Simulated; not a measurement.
# InKRb2F5, PBEsol with spin-orbit coupling: a self-consistent calculation at fixed positions

Program: an electronic-structure code (development build), plane waves with its own PAW datasets. The cell is a crystal's, with a point defect. It was generated, and needn't be a real material.

## Input

Lengths are in Å, energies in eV and positions fractional. Keys for the starting density, mixing and convergence are left out.

```yaml
crystal:
  lattice:
    - [0.129685, 4.766112, 4.679246]
    - [4.647779, 0.183479, 4.625451]
    - [4.675998, 4.740536, 0.155261]
  atoms:
    - { symbol: In, position: [0.001542, 0.970445, 0.997233] }
    - { symbol: K, position: [0.502577, 0.530779, 0.473611] }
    - { symbol: Rb, position: [0.238166, 0.292469, 0.242331] }
    - { symbol: Rb, position: [0.760772, 0.720495, 0.764123] }
    - { symbol: F, position: [0.2233, 0.205647, 0.783649] }
    - { symbol: F, position: [0.785643, 0.759425, 0.228573] }
    - { symbol: F, position: [0.186559, 0.821571, 0.763996] }
    - { symbol: F, position: [0.281664, 0.759916, 0.187726] }
    - { symbol: F, position: [0.790483, 0.232607, 0.746009] }
kpoints:
  mp_grid: { grid: [4, 4, 4], shift: [0.5, 0.5, 0.5] }
magnetization:
  noncollinear: true
  spin_orbit: true
scf:
  occupations: { method: fermi_dirac }
hamiltonian:
  pseudopotentials: { kind: paw_fr }
  xc: pbesol
basis:
  ecutwfc: 420
```

## Result

- Free energy: -17487.1426 eV per cell, -1943.0158 eV per atom (its zero depends on the PAW datasets)
- Energy extrapolated to zero smearing: -17487.0988 eV per cell
- Valence electrons: 75
- k-points at the start of the run: 32
- Spin: spinor wavefunctions, with every site's spin moment under 0.01 μB

Electrons near each atom are the smooth valence density's integral over a sphere (radii in Å: In 1.40, K 1.40, Rb 1.40, F 0.96). The spheres may overlap, only waves up to 11 Å⁻¹ are summed, and the values aren't ionic charges.

| Atom | Electrons |
|---|---|
| In 1 | 12.21 |
| K 2 | 7.91 |
| Rb 3 | 7.44 |
| Rb 4 | 7.43 |
| F 5 | 6.67 |
| F 6 | 6.73 |
| F 7 | 6.82 |
| F 8 | 6.67 |
| F 9 | 6.67 |

Long-wave Fourier components of the smooth valence density, as its integral over the cell times exp(-iG·r), in electrons:

| h k l | d, Å | Re | Im |
|---|---|---|---|
| 1 1 1 | 5.504 | 9.46 | 8.84 |
| 1 0 0 | 5.302 | 9.73 | -6.18 |
| 0 0 1 | 5.262 | 9.49 | 5.94 |
| 0 1 0 | 5.222 | 6.49 | 9.46 |
| 1 0 1 | 4.656 | 10.7 | 2.63 |
| 0 1 1 | 4.594 | 24.1 | 9.57 |
| 1 1 0 | 4.571 | 11.2 | -3.14 |
| 2 1 1 | 3.337 | 6.57 | 4.53 |
| 1 1 2 | 3.326 | 17.9 | 0.51 |
| 1 2 1 | 3.275 | 17.6 | 2.59 |
| 1 -1 0 | 3.217 | 18.2 | -3.16 |
| 1 0 -1 | 3.207 | 16.7 | -8.43 |
| 0 1 -1 | 3.191 | 5.27 | -2.29 |
| 2 1 2 | 2.868 | 0.54 | 6.17 |

A later search on this cell and these settings reached a state 2.4 meV per atom lower, so the state above isn't the ground state.
